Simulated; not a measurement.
# Rb4Ir6Sn2, a composed functional: a self-consistent calculation at fixed positions

Program: an electronic-structure code (development build), plane waves with its own PAW datasets. The cell is a known structure type with other elements put in, at an estimated volume. It was generated, and needn't be a real material.

## Input

Lengths are in Å, energies in eV and positions fractional. Keys for the starting density, mixing and convergence are left out.

```yaml
crystal:
  lattice:
    - [0.0, 6.829314, 0.0]
    - [6.646924, -3.414657, 0.0]
    - [-1.245064, 3.414657, -7.886263]
  atoms:
    - { symbol: Rb, position: [0.8099, 0.4377, 0.8179] }
    - { symbol: Rb, position: [0.1901, 0.5623, 0.1821] }
    - { symbol: Ir, position: [0.1117, 0.8156, 0.5922] }
    - { symbol: Ir, position: [0.8883, 0.1844, 0.4078] }
    - { symbol: Sn, position: [0.1197, 0.054, 0.8146] }
    - { symbol: Sn, position: [0.8803, 0.946, 0.1854] }
    - { symbol: Ir, position: [0.2864, 0.0, 0.0] }
    - { symbol: Ir, position: [0.7136, 0.0, 0.0] }
    - { symbol: Rb, position: [0.586, 0.8029, 0.6309] }
    - { symbol: Rb, position: [0.414, 0.1971, 0.3691] }
    - { symbol: Ir, position: [0.2984, 0.372, 0.7752] }
    - { symbol: Ir, position: [0.7016, 0.628, 0.2248] }
kpoints:
  mp_grid: { grid: [3, 3, 3], shift: [0.0, 0.5, 0.5] }
magnetization:
  spin_polarized: false
scf:
  occupations: { method: fermi_dirac }
  lower_state_search: "off"
hamiltonian:
  pseudopotentials: { kind: paw }
  xc: { exchange: r2scan, correlation: pbesol }
basis:
  ecutwfc: 500
```

## Result

- Free energy: -96983.4219 eV per cell, -8081.9518 eV per atom (its zero depends on the PAW datasets)
- Energy extrapolated to zero smearing: -96983.0452 eV per cell
- Valence electrons: 166
- k-points at the start of the run: 10
- Spin: not polarised

Electrons near each atom are the smooth valence density's integral over a sphere (radii in Å: Rb 1.40, Ir 1.40, Sn 1.40). The spheres may overlap, only waves up to 11 Å⁻¹ are summed, and the values aren't ionic charges.

| Atom | Electrons |
|---|---|
| Rb 1 | 7.50 |
| Rb 2 | 7.50 |
| Ir 3 | 16.07 |
| Ir 4 | 16.07 |
| Sn 5 | 13.35 |
| Sn 6 | 13.35 |
| Ir 7 | 15.90 |
| Ir 8 | 15.90 |
| Rb 9 | 7.52 |
| Rb 10 | 7.52 |
| Ir 11 | 16.09 |
| Ir 12 | 16.09 |

Long-wave Fourier components of the smooth valence density, as its integral over the cell times exp(-iG·r), in electrons:

| h k l | d, Å | Re | Im |
|---|---|---|---|
| 0 0 1 | 7.886 | 16.0 | 0.00 |
| 0 1 0 | 6.566 | 35.8 | 0.00 |
| 1 -1 1 | 5.797 | 17.4 | 0.00 |
| 1 0 0 | 5.797 | 17.4 | 0.00 |
| 1 0 1 | 5.524 | 25.8 | 0.00 |
| 1 -1 0 | 5.524 | 25.8 | 0.00 |
| 0 1 -1 | 5.484 | 7.74 | 0.00 |
| 0 1 1 | 4.698 | 23.4 | 0.00 |
| 1 0 -1 | 4.120 | -40.9 | 0.00 |
| 1 -1 2 | 4.120 | -40.9 | 0.00 |
| 0 0 2 | 3.943 | -10.8 | 0.00 |
| 1 0 2 | 3.837 | -2.73 | 0.00 |
| 1 -1 -1 | 3.837 | -2.73 | 0.00 |
| 1 1 0 | 3.698 | 5.22 | 0.00 |

This state isn't known to be the ground state.
